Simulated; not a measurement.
# ZrF6Ba, PBE: a self-consistent calculation at fixed positions

Program: an electronic-structure code (development build), plane waves with its own PAW datasets. The cell is a known structure type with other elements put in, then strained and with its atoms displaced. It was generated, and needn't be a real material.

## Input

Lengths are in Å, energies in eV and positions fractional. Keys for the starting density, mixing and convergence are left out.

```yaml
crystal:
  lattice:
    - [3.793414, 2.136646, 2.559709]
    - [-3.833329, 2.284393, 2.490564]
    - [0.107995, -4.382121, 2.490915]
  atoms:
    - { symbol: Zr, position: [0.997569, 0.936199, 0.9912] }
    - { symbol: F, position: [0.278592, 0.351212, 0.949051] }
    - { symbol: F, position: [0.937908, 0.226321, 0.342554] }
    - { symbol: F, position: [0.314452, 0.981284, 0.294276] }
    - { symbol: F, position: [0.740864, 0.661291, 0.008984] }
    - { symbol: F, position: [0.031353, 0.739037, 0.639466] }
    - { symbol: F, position: [0.651989, 0.980517, 0.797357] }
    - { symbol: Ba, position: [0.474038, 0.466274, 0.526698] }
kpoints:
  mp_grid: { grid: [4, 4, 4], shift: [0.0, 0.0, 0.0] }
magnetization:
  spin_polarized: false
scf:
  occupations: { method: fermi_dirac }
  lower_state_search: "off"
hamiltonian:
  pseudopotentials: { kind: paw }
  xc: pbe
basis:
  ecutwfc: 420
```

## Result

- Free energy: -14995.5534 eV per cell, -1874.4442 eV per atom (its zero depends on the PAW datasets)
- Energy extrapolated to zero smearing: -14995.5534 eV per cell
- Valence electrons: 64
- k-points at the start of the run: 36
- Spin: not polarised

Electrons near each atom are the smooth valence density's integral over a sphere (radii in Å: Zr 1.40, F 0.96, Ba 1.40). The spheres may overlap, only waves up to 11 Å⁻¹ are summed, and the values aren't ionic charges.

| Atom | Electrons |
|---|---|
| Zr 1 | 10.71 |
| F 2 | 6.68 |
| F 3 | 6.70 |
| F 4 | 6.73 |
| F 5 | 6.83 |
| F 6 | 6.76 |
| F 7 | 6.76 |
| Ba 8 | 7.33 |

Long-wave Fourier components of the smooth valence density, as its integral over the cell times exp(-iG·r), in electrons:

| h k l | d, Å | Re | Im |
|---|---|---|---|
| 0 1 0 | 4.987 | 7.84 | 3.73 |
| 1 0 0 | 4.970 | 6.82 | -0.31 |
| 0 0 1 | 4.935 | 7.31 | 2.69 |
| 0 1 -1 | 3.871 | 12.7 | 6.35 |
| 1 -1 0 | 3.811 | 13.5 | -2.96 |
| 1 0 -1 | 3.743 | 8.06 | 5.60 |
| 1 0 1 | 3.302 | -2.66 | 1.69 |
| 1 1 0 | 3.288 | -0.97 | 4.46 |
| 0 1 1 | 3.230 | -4.34 | 0.86 |
| 1 -1 1 | 3.078 | 11.8 | 3.23 |
| 1 1 -1 | 3.031 | 10.4 | 7.64 |
| 1 -1 -1 | 2.958 | 14.5 | -1.49 |
| 1 1 1 | 2.513 | -24.6 | -0.48 |
| 0 2 0 | 2.493 | 1.75 | 4.87 |

This state isn't known to be the ground state.
